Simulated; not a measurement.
# F8TaRb3, a composed functional: a self-consistent calculation at fixed positions

Program: an electronic-structure code (development build), plane waves with its own PAW datasets. The cell is a known structure type with other elements put in, at an estimated volume, with no exact symmetry. It was generated, and needn't be a real material.

## Input

Lengths are in Å, energies in eV and positions fractional. Keys for the starting density, mixing and convergence are left out.

```yaml
crystal:
  lattice:
    - [-3.75538049, 3.77864398, 4.31412858]
    - [3.7454577, -3.77646867, 4.30354488]
    - [3.78189441, 3.8029826, -4.31222606]
  atoms:
    - { symbol: F, position: [0.334912, 0.316207, 0.265086] }
    - { symbol: F, position: [0.641845, 0.897246, 0.966986] }
    - { symbol: F, position: [0.067372, 0.105755, 0.750252] }
    - { symbol: F, position: [0.929685, 0.645115, 0.992235] }
    - { symbol: Ta, position: [0.02762, 0.000847, 0.019462] }
    - { symbol: Rb, position: [0.493448, 0.503967, 0.979479] }
    - { symbol: F, position: [0.300108, 0.302703, 0.443025] }
    - { symbol: F, position: [0.706792, 0.147089, 0.979418] }
    - { symbol: F, position: [0.850598, 0.833444, 0.569055] }
    - { symbol: F, position: [0.136948, 0.745299, 0.981558] }
    - { symbol: Rb, position: [0.730889, 0.238541, 0.514804] }
    - { symbol: Rb, position: [0.271837, 0.77734, 0.52895] }
kpoints:
  mp_grid: { grid: [3, 3, 4], shift: [0.0, 0.5, 0.0] }
magnetization:
  spin_polarized: false
scf:
  occupations: { method: fermi_dirac }
  lower_state_search: "off"
hamiltonian:
  pseudopotentials: { kind: paw }
  xc: { exchange: r2scan, correlation: pbe }
total_charge: 2
basis:
  ecutwfc: 500
```

## Result

- Free energy: -26249.4731 eV per cell, -2187.4561 eV per atom (its zero depends on the PAW datasets)
- Energy extrapolated to zero smearing: -26249.2320 eV per cell
- Valence electrons: 94
- k-points at the start of the run: 19
- Spin: not polarised

Electrons near each atom are the smooth valence density's integral over a sphere (radii in Å: F 0.96, Ta 1.40, Rb 1.40). The spheres may overlap, only waves up to 11 Å⁻¹ are summed, and the values aren't ionic charges.

| Atom | Electrons |
|---|---|
| F 1 | 6.90 |
| F 2 | 6.66 |
| F 3 | 6.67 |
| F 4 | 6.79 |
| Ta 5 | 10.51 |
| Rb 6 | 7.45 |
| F 7 | 6.87 |
| F 8 | 6.64 |
| F 9 | 6.65 |
| F 10 | 6.81 |
| Rb 11 | 7.43 |
| Rb 12 | 7.43 |

Long-wave Fourier components of the smooth valence density, as its integral over the cell times exp(-iG·r), in electrons:

| h k l | d, Å | Re | Im |
|---|---|---|---|
| 1 0 0 | 5.694 | 9.93 | -1.60 |
| 0 1 -1 | 5.691 | 13.5 | 2.10 |
| 1 0 -1 | 5.676 | 15.7 | -0.49 |
| 0 1 0 | 5.663 | 13.4 | 0.12 |
| 0 0 1 | 5.361 | 16.4 | 5.60 |
| 1 -1 0 | 5.323 | 15.7 | -3.07 |
| 1 1 -1 | 4.309 | -0.91 | -4.57 |
| 1 -1 1 | 3.791 | -2.48 | -3.98 |
| 1 -1 -1 | 3.764 | 3.10 | 0.99 |
| 1 1 -2 | 3.361 | 15.6 | 22.5 |
| 1 1 0 | 3.356 | 10.5 | 18.7 |
| 2 0 -1 | 3.352 | 13.6 | -25.4 |
| 0 2 -1 | 3.346 | 12.4 | -18.6 |
| 0 1 -2 | 3.159 | -1.66 | 20.5 |

This state isn't known to be the ground state.
